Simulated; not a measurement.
# Mn2Pd2Ge2AuF5Cu, a composed functional: a self-consistent calculation at fixed positions

Program: an electronic-structure code (development build), plane waves with its own PAW datasets. The cell is a stack of two films. It was generated, and needn't be a real material.

## Input

Lengths are in Å, energies in eV and positions fractional. Keys for the starting density, mixing and convergence are left out.

```yaml
crystal:
  lattice:
    - [5.793205, -0.054649, -0.028976]
    - [-0.24921, -3.820132, 0.033715]
    - [-0.048154, -0.081211, 9.70635]
  atoms:
    - { symbol: Mn, position: [0.90153, 0.581149, 0.336035] }
    - { symbol: Mn, position: [0.903512, 0.108507, 0.11003] }
    - { symbol: Pd, position: [0.603862, 0.559981, 0.108954] }
    - { symbol: Pd, position: [0.221895, 0.121445, 0.323954] }
    - { symbol: Ge, position: [0.196992, 0.550675, 0.112851] }
    - { symbol: Ge, position: [0.617641, 0.084652, 0.320241] }
    - { symbol: Au, position: [0.630019, 0.23359, 0.936731] }
    - { symbol: F, position: [0.760747, 0.300828, 0.55798] }
    - { symbol: F, position: [0.542196, 0.544802, 0.79008] }
    - { symbol: F, position: [0.143497, 0.909876, 0.675964] }
    - { symbol: F, position: [0.347119, 0.411917, 0.516826] }
    - { symbol: F, position: [0.933335, 0.337016, 0.856704] }
    - { symbol: Cu, position: [0.14685, 0.360403, 0.679136] }
kpoints:
  mp_grid: { grid: [3, 5, 2], shift: [0.5, 0.5, 0.5] }
magnetization:
  spin_polarized: false
scf:
  occupations: { method: fermi_dirac }
  lower_state_search: "off"
hamiltonian:
  pseudopotentials: { kind: paw }
  xc: { exchange: r2scan, correlation: pbesol }
basis:
  ecutwfc: 500
```

## Result

- Free energy: -54275.9615 eV per cell, -4175.0740 eV per atom (its zero depends on the PAW datasets)
- Energy extrapolated to zero smearing: -54275.7974 eV per cell
- Valence electrons: 167
- k-points at the start of the run: 15
- Spin: not polarised

Electrons near each atom are the smooth valence density's integral over a sphere (radii in Å: Mn 1.40, Pd 1.40, Ge 1.40, Au 1.40, F 0.96, Cu 1.40). The spheres may overlap, only waves up to 11 Å⁻¹ are summed, and the values aren't ionic charges.

| Atom | Electrons |
|---|---|
| Mn 1 | 14.20 |
| Mn 2 | 14.63 |
| Pd 3 | 17.93 |
| Pd 4 | 17.32 |
| Ge 5 | 13.01 |
| Ge 6 | 12.97 |
| Au 7 | 18.54 |
| F 8 | 6.59 |
| F 9 | 6.73 |
| F 10 | 6.78 |
| F 11 | 6.66 |
| F 12 | 6.76 |
| Cu 13 | 18.78 |

Long-wave Fourier components of the smooth valence density, as its integral over the cell times exp(-iG·r), in electrons:

| h k l | d, Å | Re | Im |
|---|---|---|---|
| 0 0 1 | 9.705 | 12.0 | -23.4 |
| 1 0 0 | 5.784 | 6.48 | 4.68 |
| 1 0 -1 | 4.988 | -22.0 | 21.6 |
| 1 0 1 | 4.949 | -1.35 | 25.2 |
| 0 0 2 | 4.853 | -15.0 | -10.5 |
| 0 1 0 | 3.822 | -24.4 | -43.2 |
| 1 0 -2 | 3.734 | 2.14 | 29.1 |
| 1 0 2 | 3.701 | -31.8 | 4.54 |
| 0 1 1 | 3.577 | 3.33 | -11.2 |
| 0 1 -1 | 3.536 | -16.3 | 13.8 |
| 1 -1 0 | 3.273 | -0.81 | 5.57 |
| 0 0 3 | 3.235 | 24.1 | -12.2 |
| 1 -1 -1 | 3.120 | 7.19 | 10.1 |
| 1 1 0 | 3.110 | 4.66 | -0.26 |

This state isn't known to be the ground state.
